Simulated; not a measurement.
# Co2B2Ho, PBE +U: a self-consistent calculation at fixed positions

Program: an electronic-structure code (development build), plane waves with its own PAW datasets. The cell is a known structure type with other elements put in, at an estimated volume. It was generated, and needn't be a real material.

## Input

Lengths are in Å, energies in eV and positions fractional. Keys for the starting density, mixing and convergence are left out.

```yaml
crystal:
  lattice:
    - [0.0, 3.50682148, 0.0]
    - [3.50682148, 0.0, 0.0]
    - [1.75341024, 1.75341024, -4.76589351]
  atoms:
    - { symbol: Co, position: [0.75, 0.25, 0.5], spin: 3.0 }
    - { symbol: Co, position: [0.25, 0.75, 0.5], spin: -3.0 }
    - { symbol: B, position: [0.375, 0.375, 0.25] }
    - { symbol: B, position: [0.625, 0.625, 0.75] }
    - { symbol: Ho, position: [0.0, 0.0, 0.0], spin: 4.0 }
kpoints:
  mp_grid: { grid: [6, 6, 4], shift: [0.0, 0.0, 0.0] }
magnetization:
  spin_polarized: true
scf:
  occupations: { method: tetrahedron }
hamiltonian:
  pseudopotentials: { kind: paw }
  xc: pbe
  hubbard:
    projectors: all-electron-ortho-atomic
    sites:
      - { species: Co, l: d, u_eff: 6.9 }
      - { species: Ho, l: f, u_eff: 4.18 }
basis:
  ecutwfc: 420
```

## Result

- Free energy: -21876.0612 eV per cell, -4375.2122 eV per atom (its zero depends on the PAW datasets)
- Valence electrons: 61
- k-points at the start of the run: 76 (the crystal's symmetry wasn't imposed)
- Spin: collinear
- Total spin moment of the cell: about 4.1 μB

Electrons near each atom are the smooth valence density's integral over a sphere (radii in Å: Co 1.39, B 1.15, Ho 1.40). The spheres may overlap, only waves up to 11 Å⁻¹ are summed, and the values aren't ionic charges. The spin moments are the program's own, from other spheres that don't overlap.

| Atom | Electrons | Spin moment, μB |
|---|---|---|
| Co 1 | 17.22 | 1.75 |
| Co 2 | 17.22 | -1.73 |
| B 3 | 2.85 | 0.00 |
| B 4 | 2.85 | 0.00 |
| Ho 5 | 18.87 | 4.02 |

Long-wave Fourier components of the smooth valence density, as its integral over the cell times exp(-iG·r), in electrons:

| h k l | d, Å | Re | Im |
|---|---|---|---|
| 0 0 1 | 4.766 | -12.7 | 0.00 |
| 0 1 0 | 3.291 | 12.0 | 0.00 |
| 1 0 0 | 3.291 | 12.0 | 0.00 |
| 0 1 1 | 3.291 | 12.0 | 0.00 |
| 1 0 1 | 3.291 | 12.0 | 0.00 |
| 1 -1 0 | 2.480 | -9.11 | 0.00 |
| 1 1 1 | 2.480 | -9.11 | 0.00 |
| 0 0 2 | 2.383 | 31.2 | 0.00 |
| 0 1 -1 | 2.355 | 12.2 | 0.00 |
| 1 0 -1 | 2.355 | 12.2 | 0.00 |
| 0 1 2 | 2.355 | 12.1 | 0.00 |
| 1 0 2 | 2.355 | 12.2 | 0.00 |
| 1 1 0 | 2.200 | 30.9 | -0.01 |
| 1 -1 1 | 2.200 | 30.9 | -0.01 |

This state isn't known to be the ground state. An open f shell has many self-consistent states, and a run often ends in a higher one.
